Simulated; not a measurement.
# K4Pb2Cd2, a composed functional: a self-consistent calculation at fixed positions

Program: an electronic-structure code (development build), plane waves with its own PAW datasets. The cell is strained, with displaced atoms. It was generated, and needn't be a real material.

## Input

Lengths are in Å, energies in eV and positions fractional. Keys for the starting density, mixing and convergence are left out.

```yaml
crystal:
  lattice:
    - [-6.661454, 0.113746, 0.069647]
    - [0.016682, -4.344845, 5.409681]
    - [-0.134827, 4.116893, 5.23069]
  atoms:
    - { symbol: K, position: [0.735962, 0.335046, 0.986972] }
    - { symbol: K, position: [0.291505, 0.975482, 0.370591] }
    - { symbol: K, position: [0.754178, 0.953415, 0.637698] }
    - { symbol: K, position: [0.236664, 0.719123, 0.916424] }
    - { symbol: Pb, position: [0.764421, 0.790886, 0.226952] }
    - { symbol: Pb, position: [0.288617, 0.237767, 0.834924] }
    - { symbol: Cd, position: [0.999684, 0.478191, 0.457686] }
    - { symbol: Cd, position: [0.454003, 0.522347, 0.4935] }
kpoints:
  mp_grid: { grid: [2, 2, 2], shift: [0, 0, 0] }
magnetization:
  spin_polarized: false
scf:
  occupations: { method: fermi_dirac, width: 0.0211 }
hamiltonian:
  pseudopotentials: { kind: paw }
  xc: { preset: r2scan0, exx: 0.253 }
basis:
  ecutwfc: 500
```

## Result

The hybrid ran on the mesh above. Its free energy and density were then corrected to a 3×3×3 mesh, by adding the change that an r2SCAN run showed between the two meshes.

- Free energy: -46542.9719 eV per cell, -5817.8715 eV per atom (its zero depends on the PAW datasets)
- Valence electrons: 104
- k-points at the start of the run: 8
- Spin: not polarised

Electrons near each atom are the smooth valence density's integral over a sphere (radii in Å: K 1.40, Pb 1.40, Cd 1.40). The spheres may overlap, only waves up to 11 Å⁻¹ are summed, and the values aren't ionic charges.

| Atom | Electrons |
|---|---|
| K 1 | 7.83 |
| K 2 | 7.84 |
| K 3 | 7.85 |
| K 4 | 7.84 |
| Pb 5 | 12.10 |
| Pb 6 | 12.08 |
| Cd 7 | 18.65 |
| Cd 8 | 18.72 |

Long-wave Fourier components of the smooth valence density, as its integral over the cell times exp(-iG·r), in electrons:

| h k l | d, Å | Re | Im |
|---|---|---|---|
| 0 1 0 | 6.760 | -22.6 | 4.00 |
| 1 0 0 | 6.657 | -2.89 | -4.57 |
| 0 0 1 | 6.481 | -23.7 | -2.35 |
| 0 1 1 | 5.316 | 37.0 | -4.20 |
| 1 -1 0 | 4.777 | 6.83 | 4.77 |
| 1 0 1 | 4.742 | 12.2 | -3.35 |
| 1 1 0 | 4.710 | -10.7 | 4.28 |
| 1 0 -1 | 4.551 | -12.4 | 7.26 |
| 0 1 -1 | 4.226 | 4.87 | -7.94 |
| 1 1 1 | 4.201 | -2.77 | 7.31 |
| 1 -1 -1 | 4.109 | 0.51 | -14.7 |
| 1 -1 1 | 3.627 | -6.45 | -10.4 |
| 1 1 -1 | 3.512 | 13.0 | -6.30 |
| 0 2 0 | 3.380 | 14.4 | 10.2 |

This state isn't known to be the ground state.
